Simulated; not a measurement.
# Ba2O6W2, PBE0: a self-consistent calculation at fixed positions

Program: an electronic-structure code (development build), plane waves with its own PAW datasets. The cell is a known structure type with other elements put in, at an estimated volume. It was generated, and needn't be a real material.

## Input

Lengths are in Å, energies in eV and positions fractional. Keys for the starting density, mixing and convergence are left out.

```yaml
crystal:
  lattice:
    - [5.845912, 0.0, 0.0]
    - [-2.922956, 5.062709, 0.0]
    - [0.0, 0.0, 4.93422]
  atoms:
    - { symbol: Ba, position: [0.3333, 0.6667, 0.75] }
    - { symbol: Ba, position: [0.6666, 0.3333, 0.25] }
    - { symbol: O, position: [0.158, 0.316, 0.25] }
    - { symbol: O, position: [0.842, 0.158, 0.75] }
    - { symbol: O, position: [0.684, 0.842, 0.25] }
    - { symbol: O, position: [0.842, 0.684, 0.75] }
    - { symbol: O, position: [0.158, 0.842, 0.25] }
    - { symbol: O, position: [0.316, 0.158, 0.75] }
    - { symbol: W, position: [0.0, 0.0, 0.0] }
    - { symbol: W, position: [0.0, 0.0, 0.5] }
kpoints:
  mp_grid: { grid: [2, 2, 2], shift: [0, 0, 0] }
magnetization:
  spin_polarized: false
scf:
  occupations: { method: fermi_dirac }
hamiltonian:
  pseudopotentials: { kind: paw }
  xc: pbe0
basis:
  ecutwfc: 420
```

## Result

The hybrid ran on the mesh above. Its free energy and density were then corrected to a 4×4×4 mesh, by adding the change that a PBE run showed between the two meshes.

- Free energy: -36082.3812 eV per cell, -3608.2381 eV per atom (its zero depends on the PAW datasets)
- Valence electrons: 84
- k-points at the start of the run: 6
- Spin: not polarised

Electrons near each atom are the smooth valence density's integral over a sphere (radii in Å: Ba 1.40, O 0.95, W 1.40). The spheres may overlap, only waves up to 11 Å⁻¹ are summed, and the values aren't ionic charges.

| Atom | Electrons |
|---|---|
| Ba 1 | 7.33 |
| Ba 2 | 7.33 |
| O 3 | 5.78 |
| O 4 | 5.78 |
| O 5 | 5.78 |
| O 6 | 5.78 |
| O 7 | 5.78 |
| O 8 | 5.78 |
| W 9 | 13.39 |
| W 10 | 13.39 |

Long-wave Fourier components of the smooth valence density, as its integral over the cell times exp(-iG·r), in electrons:

| h k l | d, Å | Re | Im |
|---|---|---|---|
| 0 1 0 | 5.063 | 22.6 | 0.00 |
| 1 0 0 | 5.063 | 22.6 | 0.00 |
| 1 -1 0 | 5.063 | 22.6 | 0.00 |
| 0 1 1 | 3.534 | -0.09 | 0.00 |
| 0 1 -1 | 3.534 | 0.09 | 0.00 |
| 1 0 1 | 3.534 | 0.09 | 0.00 |
| 1 0 -1 | 3.534 | -0.09 | 0.00 |
| 1 -1 1 | 3.534 | -0.09 | 0.00 |
| 1 -1 -1 | 3.534 | 0.09 | 0.00 |
| 1 1 0 | 2.923 | 12.1 | 0.00 |
| 1 -2 0 | 2.923 | 12.1 | 0.00 |
| 2 -1 0 | 2.923 | 12.1 | 0.00 |
| 0 2 0 | 2.531 | -2.19 | 0.00 |
| 2 0 0 | 2.531 | -2.19 | 0.00 |

This state isn't known to be the ground state.
